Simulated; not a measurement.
# ZnTe, LDA: a self-consistent calculation at fixed positions

Program: an electronic-structure code (development build), plane waves with its own PAW datasets. The cell is a known structure type with other elements put in, at an estimated volume. It was generated, and needn't be a real material.

## Input

Lengths are in Å, energies in eV and positions fractional. Keys for the starting density, mixing and convergence are left out.

```yaml
crystal:
  lattice:
    - [0.0, 3.007817, 3.007817]
    - [3.007817, 0.0, 3.007817]
    - [3.007817, 3.007817, 0.0]
  atoms:
    - { symbol: Zn, position: [0.0, 0.0, 0.0] }
    - { symbol: Te, position: [0.5, 0.5, 0.5] }
kpoints:
  mp_grid: { grid: [5, 5, 5], shift: [0.0, 0.0, 0.0] }
magnetization:
  spin_polarized: false
scf:
  occupations: { method: fermi_dirac, width: 0.056 }
  lower_state_search: "off"
hamiltonian:
  pseudopotentials: { kind: paw }
  xc: lda
basis:
  ecutwfc: 420
```

## Result

- Free energy: -10073.3773 eV per cell, -5036.6887 eV per atom (its zero depends on the PAW datasets)
- Energy extrapolated to zero smearing: -10073.3664 eV per cell
- Valence electrons: 28
- k-points at the start of the run: 10
- Spin: not polarised

Electrons near each atom are the smooth valence density's integral over a sphere (radii in Å: Zn 1.40, Te 1.40). The spheres may overlap, only waves up to 11 Å⁻¹ are summed, and the values aren't ionic charges.

| Atom | Electrons |
|---|---|
| Zn 1 | 10.95 |
| Te 2 | 14.01 |

Long-wave Fourier components of the smooth valence density, as the integral over the cell of the density times exp(-iG·r), in electrons:

| h k l | d, Å | Re | Im |
|---|---|---|---|
| 0 0 1 | 3.473 | -1.51 | 0.00 |
| 0 1 0 | 3.473 | -1.51 | 0.00 |
| 1 0 0 | 3.473 | -1.51 | 0.00 |
| 1 1 1 | 3.473 | -1.51 | 0.00 |
| 0 1 1 | 3.008 | 17.8 | 0.00 |
| 1 0 1 | 3.008 | 17.8 | 0.00 |
| 1 1 0 | 3.008 | 17.8 | 0.00 |
| 0 1 -1 | 2.127 | 13.2 | 0.00 |
| 1 0 -1 | 2.127 | 13.2 | 0.00 |
| 1 1 2 | 2.127 | 13.2 | 0.00 |
| 1 2 1 | 2.127 | 13.2 | 0.00 |
| 1 -1 0 | 2.127 | 13.2 | 0.00 |
| 2 1 1 | 2.127 | 13.2 | 0.00 |
| 0 1 2 | 1.814 | 0.69 | 0.00 |

This state isn't known to be the ground state.
